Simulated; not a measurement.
# Ge2Zn2S8Li4, r2SCAN: a self-consistent calculation at fixed positions

Program: an electronic-structure code (development build), plane waves with its own PAW datasets. The cell is a crystal's, with a point defect. It was generated, and needn't be a real material.

## Input

Lengths are in Å, energies in eV and positions fractional. Keys for the starting density, mixing and convergence are left out.

```yaml
crystal:
  lattice:
    - [6.050479, 0.198034, 0.083722]
    - [0.207979, 6.599302, -0.101485]
    - [0.012346, -0.124822, 7.699614]
  atoms:
    - { symbol: Ge, position: [0.794349, 0.357719, 0.031204] }
    - { symbol: Ge, position: [0.285345, 0.652041, 0.502305] }
    - { symbol: Zn, position: [0.294973, 0.173037, 0.768596] }
    - { symbol: Zn, position: [0.829391, 0.841206, 0.298867] }
    - { symbol: S, position: [0.156981, 0.313757, 0.994354] }
    - { symbol: Li, position: [0.697969, 0.705132, 0.49539] }
    - { symbol: S, position: [0.675777, 0.176464, 0.791852] }
    - { symbol: S, position: [0.181741, 0.849175, 0.274047] }
    - { symbol: S, position: [0.711308, 0.665322, 0.019996] }
    - { symbol: S, position: [0.220762, 0.341426, 0.529792] }
    - { symbol: S, position: [0.757514, 0.157999, 0.227347] }
    - { symbol: S, position: [0.211871, 0.851093, 0.758283] }
    - { symbol: S, position: [0.30279, 0.142206, 0.250952] }
    - { symbol: Li, position: [0.807396, 0.798641, 0.831114] }
    - { symbol: Li, position: [0.300593, 0.661043, 0.98852] }
    - { symbol: Li, position: [0.793486, 0.321323, 0.513172] }
kpoints:
  mp_grid: { grid: [3, 3, 3], shift: [0.5, 0.5, 0.0] }
magnetization:
  spin_polarized: false
scf:
  occupations: { method: fermi_dirac, width: 0.0291 }
  lower_state_search: "off"
hamiltonian:
  pseudopotentials: { kind: paw }
  xc: r2scan
basis:
  ecutwfc: 500
```

## Result

- Free energy: -23326.6851 eV per cell, -1457.9178 eV per atom (its zero depends on the PAW datasets)
- Energy extrapolated to zero smearing: -23326.6762 eV per cell
- Valence electrons: 112
- k-points at the start of the run: 14
- Spin: not polarised

Electrons near each atom are the smooth valence density's integral over a sphere (radii in Å: Ge 1.40, Zn 1.40, S 1.32, Li 1.40). The spheres may overlap, only waves up to 11 Å⁻¹ are summed, and the values aren't ionic charges.

| Atom | Electrons |
|---|---|
| Ge 1 | 13.70 |
| Ge 2 | 13.21 |
| Zn 3 | 11.92 |
| Zn 4 | 11.69 |
| S 5 | 5.60 |
| Li 6 | 3.05 |
| S 7 | 5.40 |
| S 8 | 5.59 |
| S 9 | 5.66 |
| S 10 | 5.54 |
| S 11 | 5.65 |
| S 12 | 5.45 |
| S 13 | 5.26 |
| Li 14 | 3.41 |
| Li 15 | 2.88 |
| Li 16 | 2.64 |

Long-wave Fourier components of the smooth valence density, as the integral over the cell of the density times exp(-iG·r), in electrons:

| h k l | d, Å | Re | Im |
|---|---|---|---|
| 0 0 1 | 7.696 | 3.27 | -4.00 |
| 0 1 0 | 6.586 | 0.32 | -4.29 |
| 1 0 0 | 6.041 | 4.82 | -5.09 |
| 0 1 -1 | 5.086 | -13.4 | -15.9 |
| 0 1 1 | 4.925 | 9.79 | -20.0 |
| 1 0 1 | 4.792 | 20.9 | 11.6 |
| 1 0 -1 | 4.713 | -13.5 | 28.2 |
| 1 1 0 | 4.602 | 2.38 | 0.56 |
| 1 -1 0 | 4.316 | -1.08 | -3.06 |
| 1 1 -1 | 3.967 | -9.41 | -10.5 |
| 1 1 1 | 3.933 | 0.13 | -20.6 |
| 0 0 2 | 3.848 | 2.27 | 5.77 |
| 1 -1 1 | 3.819 | 1.06 | -13.2 |
| 1 -1 -1 | 3.712 | -7.75 | -9.30 |

This state isn't known to be the ground state.
